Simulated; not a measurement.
# H6Li2Tb2, PBE +U: a self-consistent calculation at fixed positions

Program: an electronic-structure code (development build), plane waves with its own PAW datasets. The cell is a known structure type with other elements put in, at an estimated volume. It was generated, and needn't be a real material.

## Input

Lengths are in Å, energies in eV and positions fractional. Keys for the starting density, mixing and convergence are left out.

```yaml
crystal:
  lattice:
    - [3.67510387, 0.0, 3.67510387]
    - [0.0, 3.67510387, 0.0]
    - [3.67510387, 0.0, -3.67510387]
  atoms:
    - { symbol: H, position: [0.25, 0.0, 0.25] }
    - { symbol: H, position: [0.75, 0.0, 0.75] }
    - { symbol: H, position: [0.0, 0.5, 0.0] }
    - { symbol: H, position: [0.5, 0.5, 0.5] }
    - { symbol: H, position: [0.25, 0.0, 0.75] }
    - { symbol: H, position: [0.75, 0.0, 0.25] }
    - { symbol: Li, position: [0.0, 0.0, 0.0] }
    - { symbol: Li, position: [0.5, 0.0, 0.5] }
    - { symbol: Tb, position: [0.0, 0.5, 0.5] }
    - { symbol: Tb, position: [0.5, 0.5, 0.0] }
kpoints:
  mp_grid: { grid: [4, 5, 4], shift: [0.0, 0.5, 0.0] }
magnetization:
  spin_polarized: true
scf:
  occupations: { method: fermi_dirac }
hamiltonian:
  pseudopotentials: { kind: paw }
  xc: pbe
  hubbard:
    projectors: all-electron-ortho-atomic
    sites: [{ species: Tb, l: f, u_eff: 4.77 }]
basis:
  ecutwfc: 420
```

## Result

- Free energy: -20395.2685 eV per cell, -2039.5268 eV per atom (its zero depends on the PAW datasets)
- Energy extrapolated to zero smearing: -20395.2122 eV per cell
- Valence electrons: 50
- k-points at the start of the run: 42 (the crystal's symmetry wasn't imposed)
- Spin: collinear
- Total spin moment of the cell: about 13.0 μB

Electrons near each atom are the smooth valence density's integral over a sphere (radii in Å: H 0.66, Li 1.40, Tb 1.40). The spheres may overlap, only waves up to 11 Å⁻¹ are summed, and the values aren't ionic charges. The spin moments are the program's own, from other spheres that don't overlap.

| Atom | Electrons | Spin moment, μB |
|---|---|---|
| H 1 | 0.64 | -0.02 |
| H 2 | 0.64 | -0.02 |
| H 3 | 0.64 | -0.02 |
| H 4 | 0.64 | -0.02 |
| H 5 | 0.64 | -0.02 |
| H 6 | 0.64 | -0.02 |
| Li 7 | 3.28 | 0.00 |
| Li 8 | 3.28 | 0.00 |
| Tb 9 | 16.67 | 6.12 |
| Tb 10 | 16.67 | 6.12 |

Long-wave Fourier components of the smooth valence density, as its integral over the cell times exp(-iG·r), in electrons:

| h k l | d, Å | Re | Im |
|---|---|---|---|
| 1 0 1 | 3.675 | -20.5 | 0.00 |
| 0 1 0 | 3.675 | -20.5 | 0.00 |
| 1 0 -1 | 3.675 | -20.5 | 0.00 |
| 1 1 1 | 2.599 | 22.5 | 0.00 |
| 1 -1 1 | 2.599 | 22.5 | 0.00 |
| 2 0 0 | 2.599 | 22.5 | 0.00 |
| 0 0 2 | 2.599 | 22.5 | 0.00 |
| 1 1 -1 | 2.599 | 22.5 | 0.00 |
| 1 -1 -1 | 2.599 | 22.5 | 0.00 |
| 2 1 0 | 2.122 | -16.3 | 0.00 |
| 2 -1 0 | 2.122 | -16.3 | 0.00 |
| 0 1 2 | 2.122 | -16.3 | 0.00 |
| 0 1 -2 | 2.122 | -16.3 | 0.00 |
| 2 0 2 | 1.838 | 18.8 | 0.00 |

This state isn't known to be the ground state. An open f shell has many self-consistent states, and a run often ends in a higher one.
